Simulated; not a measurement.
# Pd5Sr, PBE +U with spin-orbit coupling: a self-consistent calculation at fixed positions

Program: an electronic-structure code (development build), plane waves with its own PAW datasets. The cell matches entry 1538074 of the Crystallography Open Database, at 1.009 times its volume per atom.

## Input

Lengths are in Å, energies in eV and positions fractional. Keys for the starting density, mixing and convergence are left out.

```yaml
crystal:
  lattice:
    - [2.699626, 4.675884, 0.0]
    - [-2.699626, 4.675884, 0.0]
    - [0.0, 0.0, 4.40526]
  atoms:
    - { symbol: Pd, position: [0.3333, 0.3334, 0.0], spin: 1, spin_axis: [0.0, 0.0, 1.0] }
    - { symbol: Pd, position: [0.6666, 0.6667, 0.0], spin: 1, spin_axis: [0.0, 0.0, 1.0] }
    - { symbol: Pd, position: [0.5, 0.5, 0.5], spin: 1, spin_axis: [0.0, 0.0, 1.0] }
    - { symbol: Pd, position: [0.5, 0.0, 0.5], spin: 1, spin_axis: [0.0, 0.0, 1.0] }
    - { symbol: Pd, position: [0.0, 0.5, 0.5], spin: 1, spin_axis: [0.0, 0.0, 1.0] }
    - { symbol: Sr, position: [0.0, 0.0, 0.0] }
kpoints:
  mp_grid: { grid: [4, 4, 4], shift: [0.0, 0.0, 0.0] }
magnetization:
  noncollinear: true
  spin_orbit: true
scf:
  occupations: { method: fermi_dirac }
hamiltonian:
  pseudopotentials: { kind: paw_fr }
  xc: pbe
  hubbard:
    projectors: all-electron-ortho-atomic
    sites: [{ species: Pd, l: d, u_eff: 2.13 }]
basis:
  ecutwfc: 420
```

## Result

- Free energy: -38419.4105 eV per cell, -6403.2351 eV per atom (its zero depends on the PAW datasets)
- Energy extrapolated to zero smearing: -38419.3511 eV per cell
- Valence electrons: 100
- k-points at the start of the run: 30
- Spin: spinor wavefunctions, with every site's spin moment under 0.01 μB

Electrons near each atom are the smooth valence density's integral over a sphere (radii in Å: Pd 1.40, Sr 1.40). The spheres may overlap, only waves up to 11 Å⁻¹ are summed, and the values aren't ionic charges.

| Atom | Electrons |
|---|---|
| Pd 1 | 17.36 |
| Pd 2 | 17.36 |
| Pd 3 | 17.39 |
| Pd 4 | 17.39 |
| Pd 5 | 17.39 |
| Sr 6 | 8.06 |

Eigenvalues of the Hubbard occupation matrices (spin and orbital together):

- Pd 1 4d: 0.94 0.94 0.94 0.94 0.97 0.97 0.98 0.98 0.99 0.99
- Pd 2 4d: 0.94 0.94 0.94 0.94 0.97 0.97 0.98 0.98 0.99 0.99
- Pd 3 4d: 0.93 0.93 0.94 0.94 0.95 0.95 0.98 0.98 0.99 0.99
- Pd 4 4d: 0.93 0.93 0.94 0.94 0.95 0.95 0.98 0.98 0.99 0.99
- Pd 5 4d: 0.93 0.93 0.94 0.94 0.95 0.95 0.98 0.98 0.99 0.99

Long-wave Fourier components of the smooth valence density, as its integral over the cell times exp(-iG·r), in electrons:

| h k l | d, Å | Re | Im |
|---|---|---|---|
| 0 1 0 | 4.676 | -23.0 | 0.00 |
| 1 0 0 | 4.676 | -23.0 | 0.00 |
| 1 1 0 | 4.676 | -23.0 | 0.00 |
| 0 0 1 | 4.405 | -7.92 | 0.00 |
| 0 1 1 | 3.206 | 4.96 | 0.00 |
| 0 1 -1 | 3.206 | 4.96 | 0.00 |
| 1 0 1 | 3.206 | 4.96 | 0.00 |
| 1 0 -1 | 3.206 | 4.96 | 0.00 |
| 1 1 1 | 3.206 | 4.96 | 0.00 |
| 1 1 -1 | 3.206 | 4.96 | 0.00 |
| 1 -1 0 | 2.700 | 14.5 | 0.01 |
| 1 2 0 | 2.700 | 14.5 | -0.01 |
| 2 1 0 | 2.700 | 14.5 | 0.01 |
| 0 2 0 | 2.338 | 21.5 | 0.01 |

This state isn't known to be the ground state.
